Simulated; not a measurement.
# C4O4, PBE: a self-consistent calculation at fixed positions

Program: an electronic-structure code (development build), plane waves with its own PAW datasets. The cell is strained, with displaced atoms. It was generated, and needn't be a real material.

## Input

Lengths are in Å, energies in eV and positions fractional. Keys for the starting density, mixing and convergence are left out.

```yaml
crystal:
  lattice:
    - [5.5761818, -0.0354464, 0.05643271]
    - [-0.0354464, 5.67543349, -0.13536223]
    - [0.05643271, -0.13536223, 5.60361847]
  atoms:
    - { symbol: C, position: [0.95350992, 0.95776831, 0.95972969] }
    - { symbol: C, position: [0.54128818, 0.04081481, 0.45919804] }
    - { symbol: C, position: [0.45715856, 0.54034739, 0.04296557] }
    - { symbol: C, position: [0.03952031, 0.45733713, 0.54309058] }
    - { symbol: O, position: [0.0667805, 0.06763383, 0.06358605] }
    - { symbol: O, position: [0.43307796, 0.93502663, 0.56731398] }
    - { symbol: O, position: [0.57180055, 0.43550803, 0.93399112] }
    - { symbol: O, position: [0.93499842, 0.56367788, 0.43199054] }
kpoints:
  mp_grid: { grid: [3, 3, 3], shift: [0.5, 0.0, 0.5] }
magnetization:
  spin_polarized: false
scf:
  occupations: { method: fermi_dirac }
  lower_state_search: "off"
hamiltonian:
  pseudopotentials: { kind: paw }
  xc: pbe
basis:
  ecutwfc: 420
```

## Result

- Free energy: -3264.6506 eV per cell, -408.0813 eV per atom (its zero depends on the PAW datasets)
- Energy extrapolated to zero smearing: -3264.6506 eV per cell
- Valence electrons: 40
- k-points at the start of the run: 14
- Spin: not polarised

Electrons near each atom are the smooth valence density's integral over a sphere (radii in Å: C 1.06, O 0.95). The spheres may overlap, only waves up to 11 Å⁻¹ are summed, and the values aren't ionic charges.

| Atom | Electrons |
|---|---|
| C 1 | 5.24 |
| C 2 | 5.23 |
| C 3 | 5.25 |
| C 4 | 5.08 |
| O 5 | 6.17 |
| O 6 | 6.16 |
| O 7 | 6.17 |
| O 8 | 6.11 |

Long-wave Fourier components of the smooth valence density, as its integral over the cell times exp(-iG·r), in electrons:

| h k l | d, Å | Re | Im |
|---|---|---|---|
| 0 1 0 | 5.670 | -0.06 | -0.12 |
| 0 0 1 | 5.598 | 0.09 | 0.04 |
| 1 0 0 | 5.575 | 0.09 | 0.21 |
| 0 1 -1 | 4.082 | -0.03 | -4.46 |
| 1 -1 0 | 3.999 | -0.20 | -4.35 |
| 1 0 1 | 3.990 | 0.02 | -4.15 |
| 1 1 0 | 3.952 | -0.13 | -4.61 |
| 1 0 -1 | 3.912 | 0.14 | 4.52 |
| 0 1 1 | 3.892 | -0.02 | -4.10 |
| 1 -1 1 | 3.330 | 22.8 | -0.90 |
| 1 1 -1 | 3.258 | 22.2 | -0.95 |
| 1 1 1 | 3.200 | 22.2 | 0.82 |
| 1 -1 -1 | 3.183 | 22.0 | 0.88 |
| 0 2 0 | 2.835 | 18.3 | 0.02 |

This state isn't known to be the ground state.
